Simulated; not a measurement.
# NH3, HSE06: a self-consistent calculation at fixed positions

Program: an electronic-structure code (development build), plane waves with its own PAW datasets. The system is an isolated atom, molecule or cluster in a periodic box.

## Input

Lengths are in Å, energies in eV and positions fractional. Keys for the starting density, mixing and convergence are left out.

```yaml
crystal:
  lattice:
    - [10.801214, 0.0, 0.0]
    - [0.0, 10.325478, 0.0]
    - [0.0, 0.0, 10.584266]
  atoms:
    - { symbol: "N", position: [0.49571941, 0.469515251, 0.493424881] }
    - { symbol: H, position: [0.57138256, 0.44836555, 0.538344318] }
    - { symbol: H, position: [0.508935939, 0.55163445, 0.437402897] }
    - { symbol: H, position: [0.42861744, 0.499614941, 0.562597103] }
kpoints:
  mp_grid: { grid: [1, 1, 1], shift: [0, 0, 0] }
magnetization:
  spin_polarized: false
scf:
  occupations: { method: fermi_dirac }
hamiltonian:
  pseudopotentials: { kind: paw }
  xc: hse06
basis:
  ecutwfc: 420
```

## Result

- Free energy: -432.4987 eV per cell, -108.1247 eV per atom (its zero depends on the PAW datasets)
- Valence electrons: 8
- k-points at the start of the run: 1
- Spin: not polarised

Electrons near each atom are the smooth valence density's integral over a sphere (radii in Å: N 1.02, H 0.66). The spheres may overlap, only waves up to 11 Å⁻¹ are summed, and the values aren't ionic charges.

| Atom | Electrons |
|---|---|
| N 1 | 5.41 |
| H 2 | 1.06 |
| H 3 | 0.92 |
| H 4 | 0.86 |

Long-wave Fourier components of the smooth valence density, as its integral over the cell times exp(-iG·r), in electrons:

| h k l | d, Å | Re | Im |
|---|---|---|---|
| 1 0 0 | 10.801 | -7.57 | -0.12 |
| 0 0 1 | 10.584 | -7.56 | -0.06 |
| 0 1 0 | 10.325 | -7.49 | -1.05 |
| 1 0 1 | 7.560 | 7.20 | 0.20 |
| 1 0 -1 | 7.560 | 7.13 | 0.01 |
| 1 1 0 | 7.464 | 7.12 | 1.12 |
| 1 -1 0 | 7.464 | 7.07 | -0.87 |
| 0 1 1 | 7.391 | 7.14 | 1.06 |
| 0 1 -1 | 7.391 | 7.03 | 0.98 |
| 1 1 1 | 6.100 | -6.84 | -1.12 |
| 1 1 -1 | 6.100 | -6.66 | -1.02 |
| 1 -1 1 | 6.100 | -6.69 | 0.75 |
| 1 -1 -1 | 6.100 | -6.70 | 0.96 |
| 2 0 0 | 5.401 | 6.45 | 0.21 |

This state isn't known to be the ground state.
